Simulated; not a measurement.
# Mg4Sn4Ni8, r2SCAN: a self-consistent calculation at fixed positions

Program: an electronic-structure code (development build), plane waves with its own PAW datasets. The cell is a slab in vacuum. It was generated, and needn't be a real material.

## Input

Lengths are in Å, energies in eV and positions fractional. Keys for the starting density, mixing and convergence are left out.

```yaml
crystal:
  lattice:
    - [4.321355, 0.0, 0.0]
    - [0.038615, 4.337991, 0.0]
    - [0.0, 0.0, 27.82965214]
  atoms:
    - { symbol: Mg, position: [0.881639, 0.138854, 0.36195549] }
    - { symbol: Mg, position: [0.382238, 0.62468, 0.47411422] }
    - { symbol: Mg, position: [0.878684, 0.12185, 0.58651219] }
    - { symbol: Mg, position: [0.391229, 0.638428, 0.69457038] }
    - { symbol: Sn, position: [0.383772, 0.622679, 0.36478266] }
    - { symbol: Sn, position: [0.866546, 0.136032, 0.47243334] }
    - { symbol: Sn, position: [0.367531, 0.643192, 0.58430111] }
    - { symbol: Sn, position: [0.871749, 0.149581, 0.69428556] }
    - { symbol: Ni, position: [0.380334, 0.124715, 0.30542962] }
    - { symbol: Ni, position: [0.87852, 0.62886, 0.42158196] }
    - { symbol: Ni, position: [0.383155, 0.13939, 0.52810563] }
    - { symbol: Ni, position: [0.878992, 0.636646, 0.63904357] }
    - { symbol: Ni, position: [0.851992, 0.616621, 0.30799475] }
    - { symbol: Ni, position: [0.372338, 0.127934, 0.42024112] }
    - { symbol: Ni, position: [0.869222, 0.624524, 0.52734582] }
    - { symbol: Ni, position: [0.371833, 0.125288, 0.63994623] }
kpoints:
  mp_grid: { grid: [4, 4, 1], shift: [0.5, 0.5, 0.0] }
magnetization:
  spin_polarized: false
scf:
  occupations: { method: fermi_dirac }
  lower_state_search: "off"
hamiltonian:
  pseudopotentials: { kind: paw }
  xc: r2scan
efield:
  axis: 3
  dipole_correction: true
basis:
  ecutwfc: 500
```

## Result

- Free energy: -78621.9848 eV per cell, -4913.8740 eV per atom (its zero depends on the PAW datasets)
- Energy extrapolated to zero smearing: -78621.8208 eV per cell
- Valence electrons: 240
- k-points at the start of the run: 8
- Spin: not polarised

Electrons near each atom are the smooth valence density's integral over a sphere (radii in Å: Mg 1.40, Sn 1.40, Ni 1.38). The spheres may overlap, only waves up to 11 Å⁻¹ are summed, and the values aren't ionic charges.

| Atom | Electrons |
|---|---|
| Mg 1 | 9.18 |
| Mg 2 | 9.33 |
| Mg 3 | 9.26 |
| Mg 4 | 8.95 |
| Sn 5 | 12.43 |
| Sn 6 | 12.55 |
| Sn 7 | 12.48 |
| Sn 8 | 12.37 |
| Ni 9 | 17.23 |
| Ni 10 | 17.73 |
| Ni 11 | 17.69 |
| Ni 12 | 17.74 |
| Ni 13 | 17.30 |
| Ni 14 | 17.74 |
| Ni 15 | 17.69 |
| Ni 16 | 17.73 |

Long-wave Fourier components of the smooth valence density, as its integral over the cell times exp(-iG·r), in electrons:

| h k l | d, Å | Re | Im |
|---|---|---|---|
| 0 0 1 | 27.830 | -170 | -4.40 |
| 0 0 2 | 13.915 | 31.4 | 1.24 |
| 0 0 3 | 9.277 | 47.6 | 4.67 |
| 0 0 4 | 6.957 | -26.4 | -1.74 |
| 0 0 5 | 5.566 | -23.6 | -10.3 |
| 0 0 6 | 4.638 | 27.1 | 15.2 |
| 0 1 0 | 4.338 | -1.50 | -1.70 |
| 1 0 0 | 4.321 | -2.99 | 3.20 |
| 0 1 1 | 4.286 | 1.98 | 3.24 |
| 0 1 -1 | 4.286 | 1.39 | -2.74 |
| 1 0 1 | 4.270 | 1.47 | 2.11 |
| 1 0 -1 | 4.270 | 1.97 | -4.89 |
| 0 1 2 | 4.141 | -0.45 | -1.61 |
| 0 1 -2 | 4.141 | -2.40 | 4.15 |

This state isn't known to be the ground state.
